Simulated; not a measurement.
# Ir2Sn2, r2SCAN: a self-consistent calculation at fixed positions

Program: an electronic-structure code (development build), plane waves with its own PAW datasets. The cell matches entry 1538816 of the Crystallography Open Database, at 1.006 times its volume per atom.

## Input

Lengths are in Å, energies in eV and positions fractional. Keys for the starting density, mixing and convergence are left out.

```yaml
crystal:
  lattice:
    - [3.98838685, 0.0, 0.0]
    - [-1.99419343, 3.45404323, 0.0]
    - [0.0, 0.0, 5.64186382]
  atoms:
    - { symbol: Ir, position: [0.0, 0.0, 0.0] }
    - { symbol: Ir, position: [0.0, 0.0, 0.5] }
    - { symbol: Sn, position: [0.3333, 0.6667, 0.25] }
    - { symbol: Sn, position: [0.6666, 0.3333, 0.75] }
kpoints:
  mp_grid: { grid: [5, 5, 3], shift: [0.0, 0.0, 0.0] }
magnetization:
  spin_polarized: false
scf:
  occupations: { method: fermi_dirac }
  lower_state_search: "off"
hamiltonian:
  pseudopotentials: { kind: paw }
  xc: r2scan
basis:
  ecutwfc: 500
```

## Result

- Free energy: -35975.6842 eV per cell, -8993.9211 eV per atom (its zero depends on the PAW datasets)
- Energy extrapolated to zero smearing: -35975.6456 eV per cell
- Valence electrons: 62
- k-points at the start of the run: 18
- Spin: not polarised

Electrons near each atom are the smooth valence density's integral over a sphere (radii in Å: Ir 1.40, Sn 1.40). The spheres may overlap, only waves up to 11 Å⁻¹ are summed, and the values aren't ionic charges.

| Atom | Electrons |
|---|---|
| Ir 1 | 16.16 |
| Ir 2 | 16.16 |
| Sn 3 | 12.41 |
| Sn 4 | 12.41 |

Long-wave Fourier components of the smooth valence density, as its integral over the cell times exp(-iG·r), in electrons:

| h k l | d, Å | Re | Im |
|---|---|---|---|
| 1 0 0 | 3.454 | 13.6 | 0.00 |
| 1 -1 0 | 3.454 | 13.6 | 0.00 |
| 0 1 0 | 3.454 | 13.6 | 0.00 |
| 1 0 1 | 2.946 | -13.8 | 0.00 |
| 1 0 -1 | 2.946 | 13.8 | 0.00 |
| 1 -1 1 | 2.946 | 13.8 | 0.00 |
| 1 -1 -1 | 2.946 | -13.8 | 0.00 |
| 0 1 1 | 2.946 | 13.8 | 0.00 |
| 0 1 -1 | 2.946 | -13.8 | 0.00 |
| 0 0 2 | 2.821 | 3.37 | 0.00 |
| 1 0 2 | 2.185 | 19.1 | 0.00 |
| 1 0 -2 | 2.185 | 19.1 | 0.00 |
| 1 -1 2 | 2.185 | 19.1 | 0.00 |
| 1 -1 -2 | 2.185 | 19.1 | 0.00 |

This state isn't known to be the ground state.
